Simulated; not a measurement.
# Hg3Tb, PBEsol +U: a self-consistent calculation at fixed positions

Program: an electronic-structure code (development build), plane waves with its own PAW datasets. The cell is a known structure type with other elements put in, then strained and with its atoms displaced. It was generated, and needn't be a real material.

## Input

Lengths are in Å, energies in eV and positions fractional. Keys for the starting density, mixing and convergence are left out.

```yaml
crystal:
  lattice:
    - [4.417795, 0.075653, -0.022001]
    - [0.075653, 4.497457, -0.017102]
    - [-0.022001, -0.017102, 4.461785]
  atoms:
    - { symbol: Hg, position: [0.976921, 0.502119, 0.524528] }
    - { symbol: Hg, position: [0.472649, 0.99738, 0.527846] }
    - { symbol: Hg, position: [0.398664, 0.509104, 0.007798] }
    - { symbol: Tb, position: [0.968549, 0.114136, 0.995256] }
kpoints:
  mp_grid: { grid: [4, 4, 4], shift: [0.0, 0.0, 0.5] }
magnetization:
  spin_polarized: false
scf:
  occupations: { method: fermi_dirac, width: 0.0103 }
hamiltonian:
  pseudopotentials: { kind: paw }
  xc: pbesol
  hubbard:
    projectors: all-electron-ortho-atomic
    sites: [{ species: Tb, l: f, u_eff: 5.05 }]
basis:
  ecutwfc: 420
```

## Result

- Free energy: -50834.6584 eV per cell, -12708.6646 eV per atom (its zero depends on the PAW datasets)
- Energy extrapolated to zero smearing: -50834.6574 eV per cell
- Valence electrons: 79
- k-points at the start of the run: 32
- Spin: not polarised

Electrons near each atom are the smooth valence density's integral over a sphere (radii in Å: Hg 1.40, Tb 1.40). The spheres may overlap, only waves up to 11 Å⁻¹ are summed, and the values aren't ionic charges.

| Atom | Electrons |
|---|---|
| Hg 1 | 18.74 |
| Hg 2 | 18.65 |
| Hg 3 | 18.75 |
| Tb 4 | 16.94 |

Eigenvalues of the Hubbard occupation matrices (for one spin):

- Tb 4 4f: 0.01 0.01 0.16 1.00 1.00 1.00 1.00

Long-wave Fourier components of the smooth valence density, as its integral over the cell times exp(-iG·r), in electrons:

| h k l | d, Å | Re | Im |
|---|---|---|---|
| 0 1 0 | 4.495 | -4.91 | -8.36 |
| 0 0 1 | 4.462 | -0.86 | 4.89 |
| 1 0 0 | 4.416 | 1.62 | -7.00 |
| 1 1 0 | 3.205 | -4.50 | -3.04 |
| 0 1 -1 | 3.178 | -4.16 | -8.77 |
| 0 1 1 | 3.155 | -3.69 | -6.34 |
| 1 0 -1 | 3.154 | 1.57 | -5.71 |
| 1 0 1 | 3.123 | 0.86 | -4.43 |
| 1 -1 0 | 3.098 | -8.31 | 13.6 |
| 1 1 -1 | 2.618 | 38.4 | 8.13 |
| 1 1 1 | 2.588 | 39.9 | 0.64 |
| 1 -1 -1 | 2.547 | 34.4 | 21.7 |
| 1 -1 1 | 2.543 | 35.6 | 14.3 |
| 0 2 0 | 2.248 | 28.6 | -9.69 |

This state isn't known to be the ground state.
